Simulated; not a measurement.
# Be15O16, r2SCAN: a self-consistent calculation at fixed positions

Program: an electronic-structure code (development build), plane waves with its own PAW datasets. The cell is a slab in vacuum. It was generated, and needn't be a real material.

## Input

Lengths are in Å, energies in eV and positions fractional. Keys for the starting density, mixing and convergence are left out.

```yaml
crystal:
  lattice:
    - [10.7266017, 0.0, 0.0]
    - [-5.36330085, 9.28950956, 0.0]
    - [0.0, 0.0, 12.0]
  atoms:
    - { symbol: Be, position: [0.0, 0.25, 0.5] }
    - { symbol: Be, position: [0.0, 0.5, 0.5] }
    - { symbol: Be, position: [0.0, 0.75, 0.5] }
    - { symbol: Be, position: [0.25, 0.0, 0.5] }
    - { symbol: Be, position: [0.25, 0.25, 0.5] }
    - { symbol: Be, position: [0.25, 0.5, 0.5] }
    - { symbol: Be, position: [0.25, 0.75, 0.5] }
    - { symbol: Be, position: [0.5, 0.0, 0.5] }
    - { symbol: Be, position: [0.5, 0.25, 0.5] }
    - { symbol: Be, position: [0.5, 0.5, 0.5] }
    - { symbol: Be, position: [0.5, 0.75, 0.5] }
    - { symbol: Be, position: [0.75, 0.0, 0.5] }
    - { symbol: Be, position: [0.75, 0.25, 0.5] }
    - { symbol: Be, position: [0.75, 0.5, 0.5] }
    - { symbol: Be, position: [0.75, 0.75, 0.5] }
    - { symbol: O, position: [0.085304339, 0.170608677, 0.5], spin: 0.6667 }
    - { symbol: O, position: [0.083333333, 0.416666667, 0.5] }
    - { symbol: O, position: [0.083333333, 0.666666667, 0.5] }
    - { symbol: O, position: [0.085304339, 0.914695661, 0.5], spin: 0.6667 }
    - { symbol: O, position: [0.333333333, 0.166666667, 0.5] }
    - { symbol: O, position: [0.333333333, 0.416666667, 0.5] }
    - { symbol: O, position: [0.333333333, 0.666666667, 0.5] }
    - { symbol: O, position: [0.333333333, 0.916666667, 0.5] }
    - { symbol: O, position: [0.583333333, 0.166666667, 0.5] }
    - { symbol: O, position: [0.583333333, 0.416666667, 0.5] }
    - { symbol: O, position: [0.583333333, 0.666666667, 0.5] }
    - { symbol: O, position: [0.583333333, 0.916666667, 0.5] }
    - { symbol: O, position: [0.833333333, 0.166666667, 0.5] }
    - { symbol: O, position: [0.833333333, 0.416666667, 0.5] }
    - { symbol: O, position: [0.833333333, 0.666666667, 0.5] }
    - { symbol: O, position: [0.829391323, 0.914695661, 0.5], spin: 0.6667 }
kpoints:
  mp_grid: { grid: [2, 2, 1], shift: [0.0, 0.0, 0.0] }
magnetization:
  spin_polarized: true
scf:
  occupations: { method: fermi_dirac }
hamiltonian:
  pseudopotentials: { kind: paw }
  xc: r2scan
basis:
  ecutwfc: 500
```

## Result

- Free energy: -10535.2232 eV per cell, -339.8459 eV per atom (its zero depends on the PAW datasets)
- Energy extrapolated to zero smearing: -10535.2211 eV per cell
- Valence electrons: 126
- k-points at the start of the run: 2
- Spin: collinear
- Total spin moment of the cell: about 2.0 μB

Electrons near each atom are the smooth valence density's integral over a sphere (radii in Å: Be 1.31, O 0.95). The spheres may overlap, only waves up to 11 Å⁻¹ are summed, and the values aren't ionic charges. The spin moments are the program's own, from other spheres that don't overlap.

| Atom | Electrons | Spin moment, μB |
|---|---|---|
| Be 1 | 4.67 | 0.00 |
| Be 2 | 4.62 | 0.00 |
| Be 3 | 4.67 | 0.00 |
| Be 4 | 4.67 | 0.00 |
| Be 5 | 4.67 | 0.00 |
| Be 6 | 4.63 | 0.00 |
| Be 7 | 4.63 | 0.00 |
| Be 8 | 4.62 | 0.00 |
| Be 9 | 4.63 | 0.00 |
| Be 10 | 4.62 | 0.00 |
| Be 11 | 4.63 | 0.00 |
| Be 12 | 4.67 | 0.00 |
| Be 13 | 4.63 | 0.00 |
| Be 14 | 4.63 | 0.00 |
| Be 15 | 4.67 | 0.00 |
| O 16 | 5.66 | 0.45 |
| O 17 | 5.95 | 0.02 |
| O 18 | 5.95 | 0.02 |
| O 19 | 5.66 | 0.45 |
| O 20 | 5.95 | 0.00 |
| O 21 | 5.95 | 0.02 |
| O 22 | 5.95 | 0.00 |
| O 23 | 5.95 | 0.02 |
| O 24 | 5.95 | 0.00 |
| O 25 | 5.95 | 0.00 |
| O 26 | 5.95 | 0.02 |
| O 27 | 5.95 | 0.02 |
| O 28 | 5.95 | 0.00 |
| O 29 | 5.95 | 0.00 |
| O 30 | 5.95 | 0.00 |
| O 31 | 5.66 | 0.45 |

Long-wave Fourier components of the smooth valence density, as its integral over the cell times exp(-iG·r), in electrons:

| h k l | d, Å | Re | Im |
|---|---|---|---|
| 0 0 1 | 12.000 | -122 | 0.00 |
| 0 1 0 | 9.290 | -1.81 | 0.02 |
| 1 0 0 | 9.290 | -1.81 | -0.02 |
| 1 -1 0 | 9.290 | -1.81 | 0.02 |
| 0 1 1 | 7.346 | 1.74 | -0.02 |
| 0 1 -1 | 7.346 | 1.74 | -0.02 |
| 1 0 1 | 7.346 | 1.74 | 0.02 |
| 1 0 -1 | 7.346 | 1.74 | 0.02 |
| 1 -1 1 | 7.346 | 1.74 | -0.02 |
| 1 -1 -1 | 7.346 | 1.74 | -0.02 |
| 0 0 2 | 6.000 | 112 | 0.00 |
| 1 1 0 | 5.363 | -1.58 | 0.00 |
| 1 -2 0 | 5.363 | -1.58 | 0.00 |
| 2 -1 0 | 5.363 | -1.58 | 0.00 |

This state isn't known to be the ground state.
